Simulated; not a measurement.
# Li8Zn4Si4, r2SCAN: a self-consistent calculation at fixed positions

Program: an electronic-structure code (development build), plane waves with its own PAW datasets. The cell is strained, with displaced atoms. It was generated, and needn't be a real material.

## Input

Lengths are in Å, energies in eV and positions fractional. Keys for the starting density, mixing and convergence are left out.

```yaml
crystal:
  lattice:
    - [4.179875, 0.038698, -0.001229]
    - [-2.056424, 3.628126, 0.001249]
    - [-0.004761, 0.002835, 16.118812]
  atoms:
    - { symbol: Li, position: [0.321426, 0.655234, 0.042807] }
    - { symbol: Li, position: [0.661528, 0.320937, 0.958106] }
    - { symbol: Zn, position: [0.00444, 0.997929, 0.383948] }
    - { symbol: Zn, position: [0.992308, 0.995257, 0.615668] }
    - { symbol: Li, position: [0.349144, 0.674201, 0.54135] }
    - { symbol: Li, position: [0.65458, 0.32484, 0.456135] }
    - { symbol: Zn, position: [0.99732, 0.003084, 0.134005] }
    - { symbol: Zn, position: [0.004689, 0.992836, 0.868323] }
    - { symbol: Si, position: [0.325326, 0.664739, 0.874938] }
    - { symbol: Si, position: [0.659618, 0.332457, 0.124943] }
    - { symbol: Li, position: [0.324169, 0.669813, 0.707813] }
    - { symbol: Li, position: [0.668179, 0.327062, 0.289136] }
    - { symbol: Li, position: [0.339779, 0.667345, 0.21026] }
    - { symbol: Li, position: [0.672836, 0.356745, 0.790114] }
    - { symbol: Si, position: [0.340588, 0.666518, 0.374799] }
    - { symbol: Si, position: [0.6734, 0.342987, 0.622512] }
kpoints:
  mp_grid: { grid: [5, 5, 2], shift: [0.5, 0.0, 0.5] }
magnetization:
  spin_polarized: false
scf:
  occupations: { method: cold, width: 0.0281 }
  lower_state_search: "off"
hamiltonian:
  pseudopotentials: { kind: paw }
  xc: r2scan
basis:
  ecutwfc: 500
```

## Result

- Free energy: -17505.0052 eV per cell, -1094.0628 eV per atom (its zero depends on the PAW datasets)
- Energy extrapolated to zero smearing: -17505.0052 eV per cell
- Valence electrons: 88
- k-points at the start of the run: 25
- Spin: not polarised

Electrons near each atom are the smooth valence density's integral over a sphere (radii in Å: Li 1.40, Zn 1.40, Si 1.40). The spheres may overlap, only waves up to 11 Å⁻¹ are summed, and the values aren't ionic charges.

| Atom | Electrons |
|---|---|
| Li 1 | 2.74 |
| Li 2 | 2.74 |
| Zn 3 | 11.46 |
| Zn 4 | 11.48 |
| Li 5 | 2.83 |
| Li 6 | 2.84 |
| Zn 7 | 11.48 |
| Zn 8 | 11.49 |
| Si 9 | 3.46 |
| Si 10 | 3.45 |
| Li 11 | 2.72 |
| Li 12 | 2.73 |
| Li 13 | 2.82 |
| Li 14 | 2.79 |
| Si 15 | 3.42 |
| Si 16 | 3.42 |

Long-wave Fourier components of the smooth valence density, as its integral over the cell times exp(-iG·r), in electrons:

| h k l | d, Å | Re | Im |
|---|---|---|---|
| 0 0 1 | 16.119 | -1.84 | -0.26 |
| 0 0 2 | 8.059 | 0.32 | 0.01 |
| 0 0 3 | 5.373 | -4.86 | 0.53 |
| 0 0 4 | 4.030 | -37.4 | 0.44 |
| 1 0 0 | 3.655 | 25.3 | 0.03 |
| 0 1 0 | 3.647 | 25.3 | 0.68 |
| 1 -1 0 | 3.598 | 25.4 | -0.63 |
| 1 0 -1 | 3.565 | -0.87 | -0.69 |
| 1 0 1 | 3.565 | -1.13 | -0.11 |
| 0 1 1 | 3.557 | -2.38 | -0.68 |
| 0 1 -1 | 3.557 | -0.72 | 0.07 |
| 1 -1 -1 | 3.512 | -2.17 | -0.06 |
| 1 -1 1 | 3.511 | -0.88 | -0.28 |
| 1 0 -2 | 3.329 | 0.59 | -0.06 |

This state isn't known to be the ground state.
